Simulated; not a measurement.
# W12Hf6, r2SCAN: a self-consistent calculation at fixed positions

Program: an electronic-structure code (development build), plane waves with its own PAW datasets. The cell is a slab in vacuum. It was generated, and needn't be a real material.

## Input

Lengths are in Å, energies in eV and positions fractional. Keys for the starting density, mixing and convergence are left out.

```yaml
crystal:
  lattice:
    - [5.319996, 0.0, 0.0]
    - [2.671145, 4.689596, 0.0]
    - [0.0, 0.0, 28.48068587]
  atoms:
    - { symbol: W, position: [0.69571, 0.701309, 0.30525133] }
    - { symbol: W, position: [0.011225, 0.005886, 0.45172249] }
    - { symbol: W, position: [0.338801, 0.289391, 0.61303493] }
    - { symbol: W, position: [0.683471, 0.177056, 0.29844787] }
    - { symbol: W, position: [0.014854, 0.518451, 0.46144656] }
    - { symbol: W, position: [0.333127, 0.810784, 0.6096646] }
    - { symbol: W, position: [0.176043, 0.686302, 0.30338823] }
    - { symbol: W, position: [0.531096, 0.987368, 0.45265295] }
    - { symbol: W, position: [0.839291, 0.328279, 0.61004502] }
    - { symbol: W, position: [0.829394, 0.851438, 0.38183631] }
    - { symbol: W, position: [0.213197, 0.134213, 0.52874707] }
    - { symbol: W, position: [0.550309, 0.43663, 0.68661916] }
    - { symbol: Hf, position: [0.164587, 0.183131, 0.35905319] }
    - { symbol: Hf, position: [0.559999, 0.4775, 0.51606483] }
    - { symbol: Hf, position: [0.827868, 0.790978, 0.66737673] }
    - { symbol: Hf, position: [0.523861, 0.510372, 0.40125415] }
    - { symbol: Hf, position: [0.869049, 0.814882, 0.54927656] }
    - { symbol: Hf, position: [0.202116, 0.102628, 0.70155213] }
kpoints:
  mp_grid: { grid: [4, 4, 1], shift: [0.0, 0.5, 0.0] }
magnetization:
  spin_polarized: false
scf:
  occupations: { method: fermi_dirac }
  lower_state_search: "off"
hamiltonian:
  pseudopotentials: { kind: paw }
  xc: r2scan
efield:
  axis: 3
  dipole_correction: true
basis:
  ecutwfc: 500
```

## Result

- Free energy: -219156.0689 eV per cell, -12175.3372 eV per atom (its zero depends on the PAW datasets)
- Energy extrapolated to zero smearing: -219155.8334 eV per cell
- Valence electrons: 324
- k-points at the start of the run: 8
- Spin: not polarised

Electrons near each atom are the smooth valence density's integral over a sphere (radii in Å: W 1.40, Hf 1.40). The spheres may overlap, only waves up to 11 Å⁻¹ are summed, and the values aren't ionic charges.

| Atom | Electrons |
|---|---|
| W 1 | 12.64 |
| W 2 | 12.80 |
| W 3 | 12.70 |
| W 4 | 12.43 |
| W 5 | 12.72 |
| W 6 | 12.64 |
| W 7 | 12.51 |
| W 8 | 12.90 |
| W 9 | 12.73 |
| W 10 | 12.85 |
| W 11 | 12.65 |
| W 12 | 12.42 |
| Hf 13 | 23.85 |
| Hf 14 | 23.94 |
| Hf 15 | 23.86 |
| Hf 16 | 23.90 |
| Hf 17 | 23.93 |
| Hf 18 | 23.86 |

Long-wave Fourier components of the smooth valence density, as its integral over the cell times exp(-iG·r), in electrons:

| h k l | d, Å | Re | Im |
|---|---|---|---|
| 0 0 1 | 28.481 | -223 | 4.22 |
| 0 0 2 | 14.240 | 28.9 | -1.92 |
| 0 0 3 | 9.494 | 69.8 | -5.53 |
| 0 0 4 | 7.120 | -27.4 | 7.70 |
| 0 0 5 | 5.696 | -41.2 | 4.15 |
| 0 0 6 | 4.747 | 36.2 | -23.6 |
| 0 1 0 | 4.690 | 5.04 | 5.31 |
| 1 1 0 | 4.632 | -2.96 | -9.08 |
| 0 1 1 | 4.627 | 4.53 | 5.69 |
| 0 1 -1 | 4.627 | 1.96 | -17.5 |
| 1 0 0 | 4.623 | 0.68 | 10.6 |
| 1 1 1 | 4.572 | 6.15 | -8.35 |
| 1 1 -1 | 4.572 | -9.36 | 15.6 |
| 1 0 1 | 4.563 | 7.20 | -5.76 |

This state isn't known to be the ground state.
